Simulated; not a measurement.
# Al4N4, PBE: a self-consistent calculation at fixed positions

Program: an electronic-structure code (development build), plane waves with its own PAW datasets. The cell is strained, with displaced atoms. It was generated, and needn't be a real material.

## Input

Lengths are in Å, energies in eV and positions fractional. Keys for the starting density, mixing and convergence are left out.

```yaml
crystal:
  lattice:
    - [4.599039, 2.566289, 0.060482]
    - [-1.570636, 2.631455, 0.018634]
    - [1.548368, 2.653733, 5.057596]
  atoms:
    - { symbol: Al, position: [0.168878, 0.476877, 0.993058], spin: 0.125 }
    - { symbol: Al, position: [0.69562, 0.005027, 0.991658], spin: 0.125 }
    - { symbol: Al, position: [0.104631, 0.746858, 0.484415], spin: 0.125 }
    - { symbol: Al, position: [0.567763, 0.252709, 0.500728], spin: 0.125 }
    - { symbol: "N", position: [0.489008, 0.79988, 0.387346], spin: 0.125 }
    - { symbol: "N", position: [0.959197, 0.314986, 0.382217], spin: 0.125 }
    - { symbol: "N", position: [0.403515, 0.067219, 0.886825], spin: 0.125 }
    - { symbol: "N", position: [0.903177, 0.557261, 0.876016], spin: 0.125 }
kpoints:
  mp_grid: { grid: [4, 6, 4], shift: [0.0, 0.5, 0.0] }
magnetization:
  spin_polarized: true
scf:
  occupations: { method: fermi_dirac, width: 0.081 }
hamiltonian:
  pseudopotentials: { kind: paw }
  xc: pbe
basis:
  ecutwfc: 420
total_charge: -1.0
```

## Result

- Free energy: -3683.6096 eV per cell, -460.4512 eV per atom (its zero depends on the PAW datasets)
- Energy extrapolated to zero smearing: -3683.5862 eV per cell
- Valence electrons: 33
- k-points at the start of the run: 48
- Spin: collinear, with every site's spin moment under 0.01 μB

Electrons near each atom are the smooth valence density's integral over a sphere (radii in Å: Al 1.40, N 1.02). The spheres may overlap, only waves up to 11 Å⁻¹ are summed, and the values aren't ionic charges.

| Atom | Electrons |
|---|---|
| Al 1 | 3.73 |
| Al 2 | 3.77 |
| Al 3 | 3.54 |
| Al 4 | 4.06 |
| N 5 | 5.31 |
| N 6 | 5.20 |
| N 7 | 5.22 |
| N 8 | 5.30 |

Long-wave Fourier components of the smooth valence density, as its integral over the cell times exp(-iG·r), in electrons:

| h k l | d, Å | Re | Im |
|---|---|---|---|
| 0 0 1 | 5.017 | -0.15 | 0.14 |
| 1 0 1 | 4.706 | 0.80 | -0.23 |
| 1 0 0 | 4.617 | -0.05 | 0.62 |
| 0 1 1 | 2.940 | 0.46 | -0.38 |
| 0 1 0 | 2.919 | -0.41 | -0.23 |
| 1 0 2 | 2.853 | -1.29 | -0.32 |
| 1 0 -1 | 2.794 | -0.23 | -0.49 |
| 1 -1 0 | 2.682 | -7.20 | 0.15 |
| 2 0 1 | 2.632 | -6.04 | 0.52 |
| 1 1 1 | 2.614 | -7.19 | 0.28 |
| 0 0 2 | 2.508 | 2.01 | 12.0 |
| 1 -1 1 | 2.366 | 6.26 | -6.99 |
| 1 -1 -1 | 2.364 | -6.53 | -6.58 |
| 2 0 2 | 2.353 | -6.18 | 7.44 |

This state isn't known to be the ground state.
